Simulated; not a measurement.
# BaTiB2O6Au, r2SCAN: a self-consistent calculation at fixed positions

Program: an electronic-structure code (development build), plane waves with its own PAW datasets. The cell is a crystal's, with a point defect. It was generated, and needn't be a real material.

## Input

Lengths are in Å, energies in eV and positions fractional. Keys for the starting density, mixing and convergence are left out.

```yaml
crystal:
  lattice:
    - [2.65874, 4.608881, 0.010838]
    - [-2.654567, 4.606472, 0.001059]
    - [-2.64532, 1.542156, 5.764089]
  atoms:
    - { symbol: Ba, position: [0.99208, 0.004396, 0.990309] }
    - { symbol: Ti, position: [0.50041, 0.000248, 0.504674] }
    - { symbol: B, position: [0.750867, 0.469173, 0.306767] }
    - { symbol: B, position: [0.243633, 0.524128, 0.71665] }
    - { symbol: O, position: [0.089041, 0.279599, 0.295057] }
    - { symbol: O, position: [0.642341, 0.798227, 0.289454] }
    - { symbol: O, position: [0.562481, 0.338923, 0.284777] }
    - { symbol: O, position: [0.926725, 0.703897, 0.716664] }
    - { symbol: O, position: [0.364068, 0.217217, 0.713916] }
    - { symbol: O, position: [0.405591, 0.675165, 0.698365] }
    - { symbol: Au, position: [0.475601, 0.516866, 0.524661] }
kpoints:
  mp_grid: { grid: [4, 5, 3], shift: [0.5, 0.5, 0.0] }
magnetization:
  spin_polarized: false
scf:
  occupations: { method: fermi_dirac, width: 0.112 }
  lower_state_search: "off"
hamiltonian:
  pseudopotentials: { kind: paw }
  xc: r2scan
basis:
  ecutwfc: 500
```

## Result

- Free energy: -25354.5846 eV per cell, -2304.9622 eV per atom (its zero depends on the PAW datasets)
- Energy extrapolated to zero smearing: -25354.4731 eV per cell
- Valence electrons: 83
- k-points at the start of the run: 30
- Spin: not polarised

Electrons near each atom are the smooth valence density's integral over a sphere (radii in Å: Ba 1.40, Ti 1.40, B 1.15, O 0.95, Au 1.40). The spheres may overlap, only waves up to 11 Å⁻¹ are summed, and the values aren't ionic charges.

| Atom | Electrons |
|---|---|
| Ba 1 | 7.30 |
| Ti 2 | 11.69 |
| B 3 | 4.04 |
| B 4 | 5.48 |
| O 5 | 5.72 |
| O 6 | 5.83 |
| O 7 | 5.85 |
| O 8 | 5.81 |
| O 9 | 5.97 |
| O 10 | 6.36 |
| Au 11 | 20.00 |

Long-wave Fourier components of the smooth valence density, as its integral over the cell times exp(-iG·r), in electrons:

| h k l | d, Å | Re | Im |
|---|---|---|---|
| 0 0 1 | 5.767 | -28.9 | 3.25 |
| 1 0 0 | 4.455 | -24.7 | -3.22 |
| 1 1 0 | 4.450 | 4.00 | 2.04 |
| 0 1 1 | 4.444 | 3.89 | -4.19 |
| 1 1 1 | 4.071 | -8.58 | 2.53 |
| 0 1 0 | 4.066 | -8.49 | 1.27 |
| 1 0 -1 | 4.057 | 18.5 | 4.07 |
| 1 0 1 | 3.160 | 33.9 | 1.32 |
| 1 1 -1 | 3.150 | 8.59 | -2.15 |
| 0 1 2 | 3.148 | 10.2 | 5.37 |
| 0 0 2 | 2.884 | -4.03 | -3.30 |
| 1 1 2 | 2.770 | 15.8 | -4.88 |
| 0 1 -1 | 2.768 | 16.1 | 0.48 |
| 1 0 -2 | 2.760 | -4.65 | -5.45 |

This state isn't known to be the ground state.
